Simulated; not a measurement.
# Ce2S2I2, r2SCAN: a self-consistent calculation at fixed positions

Program: an electronic-structure code (development build), plane waves with its own PAW datasets. The cell is a known structure type with other elements put in, then strained and with its atoms displaced. It was generated, and needn't be a real material.

## Input

Lengths are in Å, energies in eV and positions fractional. Keys for the starting density, mixing and convergence are left out.

```yaml
crystal:
  lattice:
    - [4.674043, 0.017176, -0.010669]
    - [-2.322146, 4.023495, 0.02958]
    - [-0.035437, -2.621083, 11.49402]
  atoms:
    - { symbol: Ce, position: [0.431229, 0.788096, 0.158207] }
    - { symbol: Ce, position: [0.630143, 0.248421, 0.858972] }
    - { symbol: S, position: [0.299155, 0.594528, 0.909777] }
    - { symbol: S, position: [0.710618, 0.376349, 0.091857] }
    - { symbol: I, position: [0.110537, 0.196531, 0.348295] }
    - { symbol: I, position: [0.870491, 0.756695, 0.6516] }
kpoints:
  mp_grid: { grid: [5, 5, 2], shift: [0.0, 0.5, 0.0] }
magnetization:
  spin_polarized: false
scf:
  occupations: { method: fermi_dirac }
  lower_state_search: standard
hamiltonian:
  pseudopotentials: { kind: paw }
  xc: r2scan
basis:
  ecutwfc: 500
```

## Result

- Free energy: -30058.5412 eV per cell, -5009.7569 eV per atom (its zero depends on the PAW datasets)
- Energy extrapolated to zero smearing: -30058.2787 eV per cell
- Valence electrons: 70
- k-points at the start of the run: 26
- Spin: not polarised

Electrons near each atom are the smooth valence density's integral over a sphere (radii in Å: Ce 1.40, S 1.32, I 1.40). The spheres may overlap, only waves up to 11 Å⁻¹ are summed, and the values aren't ionic charges.

| Atom | Electrons |
|---|---|
| Ce 1 | 9.25 |
| Ce 2 | 9.27 |
| S 3 | 5.48 |
| S 4 | 5.51 |
| I 5 | 15.09 |
| I 6 | 15.07 |

Long-wave Fourier components of the smooth valence density, as its integral over the cell times exp(-iG·r), in electrons:

| h k l | d, Å | Re | Im |
|---|---|---|---|
| 0 0 1 | 11.509 | 3.59 | -0.72 |
| 0 0 2 | 5.755 | -10.7 | 0.46 |
| 1 0 0 | 4.030 | 5.39 | 3.24 |
| 1 -1 0 | 4.008 | 7.99 | -0.67 |
| 0 1 -1 | 3.999 | 5.03 | 2.87 |
| 1 0 -1 | 3.947 | -2.61 | 0.36 |
| 0 1 0 | 3.937 | 0.20 | -0.05 |
| 1 -1 1 | 3.917 | -3.69 | 0.48 |
| 0 0 3 | 3.837 | 10.4 | 2.01 |
| 1 0 1 | 3.674 | -32.2 | 1.36 |
| 1 -1 -1 | 3.666 | -33.0 | 2.11 |
| 0 1 -2 | 3.636 | -32.9 | -3.10 |
| 0 1 1 | 3.500 | -17.5 | -5.37 |
| 1 0 -2 | 3.495 | -17.9 | -1.87 |

This state isn't known to be the ground state.
